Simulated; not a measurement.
# O17, r2SCAN: a self-consistent calculation at fixed positions

Program: an electronic-structure code (development build), plane waves with its own PAW datasets. The cell is a slab in vacuum. It was generated, and needn't be a real material.

## Input

Lengths are in Å, energies in eV and positions fractional. Keys for the starting density, mixing and convergence are left out.

```yaml
crystal:
  lattice:
    - [2.31104, 0.0, 0.0]
    - [-1.029921, 3.687534, 0.0]
    - [0.0, 0.0, 32.17648593]
  atoms:
    - { symbol: O, position: [0.148221, 0.832028, 0.26416806] }
    - { symbol: O, position: [0.364008, 0.364428, 0.29086205] }
    - { symbol: O, position: [0.68636, 0.902659, 0.32245265] }
    - { symbol: O, position: [0.924094, 0.414218, 0.35505872] }
    - { symbol: O, position: [0.212062, 0.989886, 0.38447738] }
    - { symbol: O, position: [0.408422, 0.567248, 0.40809068] }
    - { symbol: O, position: [0.791081, 0.108014, 0.44260586] }
    - { symbol: O, position: [0.956154, 0.662416, 0.46962639] }
    - { symbol: O, position: [0.274318, 0.193044, 0.49725781] }
    - { symbol: O, position: [0.5201, 0.744838, 0.53007175] }
    - { symbol: O, position: [0.759324, 0.300226, 0.56080457] }
    - { symbol: O, position: [0.150222, 0.876502, 0.58898076] }
    - { symbol: O, position: [0.292692, 0.428408, 0.61963153] }
    - { symbol: O, position: [0.578721, 0.979219, 0.6488471] }
    - { symbol: O, position: [0.880946, 0.54756, 0.67873567] }
    - { symbol: O, position: [0.158547, 0.07907, 0.70551408] }
    - { symbol: O, position: [0.467266, 0.595821, 0.73583194] }
kpoints:
  mp_grid: { grid: [8, 5, 1], shift: [0.0, 0.0, 0.0] }
magnetization:
  spin_polarized: false
scf:
  occupations: { method: fermi_dirac }
  lower_state_search: "off"
hamiltonian:
  pseudopotentials: { kind: paw }
  xc: r2scan
efield:
  axis: 3
  dipole_correction: true
basis:
  ecutwfc: 500
```

## Result

- Free energy: -9571.2465 eV per cell, -563.0145 eV per atom (its zero depends on the PAW datasets)
- Energy extrapolated to zero smearing: -9570.9211 eV per cell
- Valence electrons: 102
- k-points at the start of the run: 21
- Spin: not polarised

Electrons near each atom are the smooth valence density's integral over a sphere (radii in Å: O 0.95). The spheres may overlap, only waves up to 11 Å⁻¹ are summed, and the values aren't ionic charges.

| Atom | Electrons |
|---|---|
| O 1 | 5.07 |
| O 2 | 5.08 |
| O 3 | 5.09 |
| O 4 | 5.11 |
| O 5 | 5.13 |
| O 6 | 5.13 |
| O 7 | 5.12 |
| O 8 | 5.12 |
| O 9 | 5.11 |
| O 10 | 5.10 |
| O 11 | 5.11 |
| O 12 | 5.11 |
| O 13 | 5.12 |
| O 14 | 5.11 |
| O 15 | 5.10 |
| O 16 | 5.09 |
| O 17 | 5.07 |

Long-wave Fourier components of the smooth valence density, as its integral over the cell times exp(-iG·r), in electrons:

| h k l | d, Å | Re | Im |
|---|---|---|---|
| 0 0 1 | 32.176 | -64.4 | 0.10 |
| 0 0 2 | 16.088 | -0.67 | 0.00 |
| 0 0 3 | 10.726 | 21.4 | -0.62 |
| 0 0 4 | 8.044 | 0.18 | 1.43 |
| 0 0 5 | 6.435 | -11.8 | -1.29 |
| 0 0 6 | 5.363 | -1.24 | -0.11 |
| 0 0 7 | 4.597 | 8.97 | 1.18 |
| 0 0 8 | 4.022 | 1.03 | -0.20 |
| 0 1 0 | 3.688 | 0.20 | 3.60 |
| 0 1 1 | 3.664 | -0.79 | -3.18 |
| 0 1 -1 | 3.664 | -1.32 | 2.93 |
| 0 1 2 | 3.594 | 1.95 | -3.23 |
| 0 1 -2 | 3.594 | 1.42 | -3.48 |
| 0 0 9 | 3.575 | -7.81 | -2.16 |

This state isn't known to be the ground state.
